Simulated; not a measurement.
# Cs2TaF6, r2SCAN: a self-consistent calculation at fixed positions

Program: an electronic-structure code (development build), plane waves with its own PAW datasets. The cell is disordered. It was generated, and needn't be a real material.

## Input

Lengths are in Å, energies in eV and positions fractional. Keys for the starting density, mixing and convergence are left out.

```yaml
crystal:
  lattice:
    - [6.04365, -1.204572, 0.307995]
    - [-1.037315, 5.971106, 0.475648]
    - [0.064373, -0.585272, 5.402206]
  atoms:
    - { symbol: Cs, position: [0.259639, 0.516371, 0.074079] }
    - { symbol: Cs, position: [0.736024, 0.045756, 0.737142] }
    - { symbol: Ta, position: [0.053927, 0.948439, 0.222757] }
    - { symbol: F, position: [0.358353, 0.25447, 0.458974] }
    - { symbol: F, position: [0.173529, 0.804221, 0.578568] }
    - { symbol: F, position: [0.93312, 0.545588, 0.70805] }
    - { symbol: F, position: [0.458066, 0.966868, 0.321592] }
    - { symbol: F, position: [0.737262, 0.610064, 0.125296] }
    - { symbol: F, position: [0.598564, 0.289389, 0.144976] }
kpoints:
  mp_grid: { grid: [3, 3, 4], shift: [0.0, 0.0, 0.5] }
magnetization:
  spin_polarized: false
scf:
  occupations: { method: fermi_dirac, width: 0.0118 }
  lower_state_search: "off"
hamiltonian:
  pseudopotentials: { kind: paw }
  xc: r2scan
basis:
  ecutwfc: 500
```

## Result

- Free energy: -26165.2349 eV per cell, -2907.2483 eV per atom (its zero depends on the PAW datasets)
- Energy extrapolated to zero smearing: -26165.2298 eV per cell
- Valence electrons: 73
- k-points at the start of the run: 18
- Spin: not polarised

Electrons near each atom are the smooth valence density's integral over a sphere (radii in Å: Cs 1.40, Ta 1.40, F 0.96). The spheres may overlap, only waves up to 11 Å⁻¹ are summed, and the values aren't ionic charges.

| Atom | Electrons |
|---|---|
| Cs 1 | 6.69 |
| Cs 2 | 6.67 |
| Ta 3 | 10.48 |
| F 4 | 6.61 |
| F 5 | 6.56 |
| F 6 | 6.60 |
| F 7 | 6.60 |
| F 8 | 6.61 |
| F 9 | 6.57 |

Long-wave Fourier components of the smooth valence density, as its integral over the cell times exp(-iG·r), in electrons:

| h k l | d, Å | Re | Im |
|---|---|---|---|
| 1 0 0 | 5.751 | 1.16 | -2.99 |
| 0 1 0 | 5.683 | 4.59 | 2.60 |
| 0 0 1 | 5.416 | -1.56 | -14.3 |
| 1 -1 0 | 5.029 | -3.44 | -18.8 |
| 1 0 1 | 4.103 | -4.96 | 20.5 |
| 0 1 -1 | 3.922 | -7.33 | 6.87 |
| 0 1 1 | 3.919 | -12.7 | -6.84 |
| 1 -1 1 | 3.817 | -4.43 | -6.28 |
| 1 0 -1 | 3.800 | 4.40 | 1.49 |
| 1 -1 -1 | 3.567 | 14.3 | 15.0 |
| 1 1 0 | 3.474 | 0.02 | 7.57 |
| 2 -1 0 | 3.035 | 4.21 | -2.85 |
| 1 -2 0 | 3.005 | -2.05 | 6.02 |
| 1 1 1 | 2.987 | 1.51 | -5.82 |

This state isn't known to be the ground state.
